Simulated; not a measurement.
# AlSe9, PBE: a self-consistent calculation at fixed positions

Program: an electronic-structure code (development build), plane waves with its own PAW datasets. The cell is a known structure type with other elements put in, then strained and with its atoms displaced. It was generated, and needn't be a real material.

## Input

Lengths are in Å, energies in eV and positions fractional. Keys for the starting density, mixing and convergence are left out.

```yaml
crystal:
  lattice:
    - [0.089953, 6.865607, -0.138977]
    - [3.276534, -3.486096, 4.882977]
    - [3.293544, 3.576145, -4.831367]
  atoms:
    - { symbol: Al, position: [0.986076, 0.993516, 0.00179] }
    - { symbol: Se, position: [0.464047, 0.466969, 0.501191] }
    - { symbol: Se, position: [0.772019, 0.241468, 0.738642] }
    - { symbol: Se, position: [0.266893, 0.793317, 0.247672] }
    - { symbol: Se, position: [0.21676, 0.218185, 0.800356] }
    - { symbol: Se, position: [0.77522, 0.770621, 0.212422] }
    - { symbol: Se, position: [0.193406, 0.203042, 0.258327] }
    - { symbol: Se, position: [0.785357, 0.770337, 0.744865] }
    - { symbol: Se, position: [0.781648, 0.244782, 0.246608] }
    - { symbol: Se, position: [0.233205, 0.794973, 0.783443] }
kpoints:
  mp_grid: { grid: [4, 4, 4], shift: [0.5, 0.0, 0.0] }
magnetization:
  spin_polarized: false
scf:
  occupations: { method: fermi_dirac }
  lower_state_search: "off"
hamiltonian:
  pseudopotentials: { kind: paw }
  xc: pbe
basis:
  ecutwfc: 420
```

## Result

- Free energy: -49749.5081 eV per cell, -4974.9508 eV per atom (its zero depends on the PAW datasets)
- Energy extrapolated to zero smearing: -49749.3560 eV per cell
- Valence electrons: 147
- k-points at the start of the run: 32
- Spin: not polarised

Electrons near each atom are the smooth valence density's integral over a sphere (radii in Å: Al 1.40, Se 1.40). The spheres may overlap, only waves up to 11 Å⁻¹ are summed, and the values aren't ionic charges.

| Atom | Electrons |
|---|---|
| Al 1 | 4.45 |
| Se 2 | 14.95 |
| Se 3 | 14.56 |
| Se 4 | 14.56 |
| Se 5 | 15.10 |
| Se 6 | 15.02 |
| Se 7 | 15.00 |
| Se 8 | 14.91 |
| Se 9 | 15.04 |
| Se 10 | 15.05 |

Long-wave Fourier components of the smooth valence density, as its integral over the cell times exp(-iG·r), in electrons:

| h k l | d, Å | Re | Im |
|---|---|---|---|
| 1 -1 1 | 5.687 | -2.67 | -0.64 |
| 1 0 0 | 5.470 | 6.07 | -2.47 |
| 0 1 0 | 5.457 | 7.58 | -3.12 |
| 0 0 1 | 5.374 | -3.13 | -0.51 |
| 1 0 1 | 4.810 | 15.2 | -0.51 |
| 0 1 -1 | 4.784 | 16.8 | 6.74 |
| 1 -1 0 | 4.681 | 16.4 | -2.05 |
| 2 -1 1 | 3.430 | 14.3 | 0.65 |
| 1 -1 2 | 3.421 | 15.3 | 1.88 |
| 1 -2 1 | 3.414 | 13.9 | -2.28 |
| 1 1 0 | 3.364 | 14.5 | -8.60 |
| 0 1 1 | 3.284 | 13.1 | 3.85 |
| 1 0 -1 | 3.281 | 13.3 | -1.79 |
| 2 -1 2 | 2.953 | -0.71 | -3.95 |

This state isn't known to be the ground state.
